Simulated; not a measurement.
# Pd4Bi7In, a composed functional: a self-consistent calculation at fixed positions

Program: an electronic-structure code (development build), plane waves with its own PAW datasets. The cell is a crystal's, with a point defect. It was generated, and needn't be a real material.

## Input

Lengths are in Å, energies in eV and positions fractional. Keys for the starting density, mixing and convergence are left out.

```yaml
crystal:
  lattice:
    - [-6.961091, -0.019059, 5.32527]
    - [3.507725, -3.530931, 2.710181]
    - [3.501131, 3.498682, 2.676954]
  atoms:
    - { symbol: Pd, position: [0.123262, 0.138634, 0.133403] }
    - { symbol: Pd, position: [0.622524, 0.627729, 0.611181] }
    - { symbol: Pd, position: [0.378241, 0.352985, 0.379267] }
    - { symbol: Pd, position: [0.871412, 0.878595, 0.878701] }
    - { symbol: Bi, position: [0.413267, 0.939766, 0.243621] }
    - { symbol: Bi, position: [0.927275, 0.426026, 0.770674] }
    - { symbol: Bi, position: [0.328698, 0.481261, 0.837024] }
    - { symbol: Bi, position: [0.83638, 0.006183, 0.328435] }
    - { symbol: Bi, position: [0.080244, 0.56747, 0.251109] }
    - { symbol: In, position: [0.577903, 0.087793, 0.735814] }
    - { symbol: Bi, position: [0.160566, 0.995199, 0.667901] }
    - { symbol: Bi, position: [0.654242, 0.489513, 0.175016] }
kpoints:
  mp_grid: { grid: [2, 4, 4], shift: [0.0, 0.0, 0.0] }
magnetization:
  spin_polarized: false
scf:
  occupations: { method: fermi_dirac }
  lower_state_search: "off"
hamiltonian:
  pseudopotentials: { kind: paw }
  xc: { exchange: { b88: 0.74, rpbe: 0.26 }, correlation: lyp }
basis:
  ecutwfc: 420
```

## Result

- Free energy: -120472.9755 eV per cell, -10039.4146 eV per atom (its zero depends on the PAW datasets)
- Energy extrapolated to zero smearing: -120472.8801 eV per cell
- Valence electrons: 190
- k-points at the start of the run: 20
- Spin: not polarised

Electrons near each atom are the smooth valence density's integral over a sphere (radii in Å: Pd 1.40, Bi 1.40, In 1.40). The spheres may overlap, only waves up to 11 Å⁻¹ are summed, and the values aren't ionic charges.

| Atom | Electrons |
|---|---|
| Pd 1 | 17.55 |
| Pd 2 | 17.40 |
| Pd 3 | 17.55 |
| Pd 4 | 17.42 |
| Bi 5 | 12.93 |
| Bi 6 | 12.94 |
| Bi 7 | 12.93 |
| Bi 8 | 12.92 |
| Bi 9 | 12.94 |
| In 10 | 11.51 |
| Bi 11 | 12.93 |
| Bi 12 | 12.92 |

Long-wave Fourier components of the smooth valence density, as its integral over the cell times exp(-iG·r), in electrons:

| h k l | d, Å | Re | Im |
|---|---|---|---|
| 1 0 0 | 8.464 | 1.48 | -2.16 |
| 0 1 0 | 5.450 | -0.19 | -6.30 |
| 0 0 1 | 5.404 | -0.47 | -3.49 |
| 1 -1 0 | 4.959 | 39.8 | -1.61 |
| 1 0 -1 | 4.950 | 38.0 | -2.24 |
| 1 -1 -1 | 4.284 | -0.59 | 2.95 |
| 1 1 0 | 4.280 | -4.64 | 1.44 |
| 0 1 1 | 4.269 | -6.09 | -1.96 |
| 1 0 1 | 4.241 | 4.17 | 1.19 |
| 2 0 0 | 4.232 | 3.94 | -0.43 |
| 2 0 -1 | 3.644 | 0.34 | 4.25 |
| 2 -1 0 | 3.638 | -3.82 | 6.65 |
| 0 1 -1 | 3.515 | 17.4 | 0.31 |
| 2 -1 -1 | 3.492 | 11.6 | -0.16 |

This state isn't known to be the ground state.
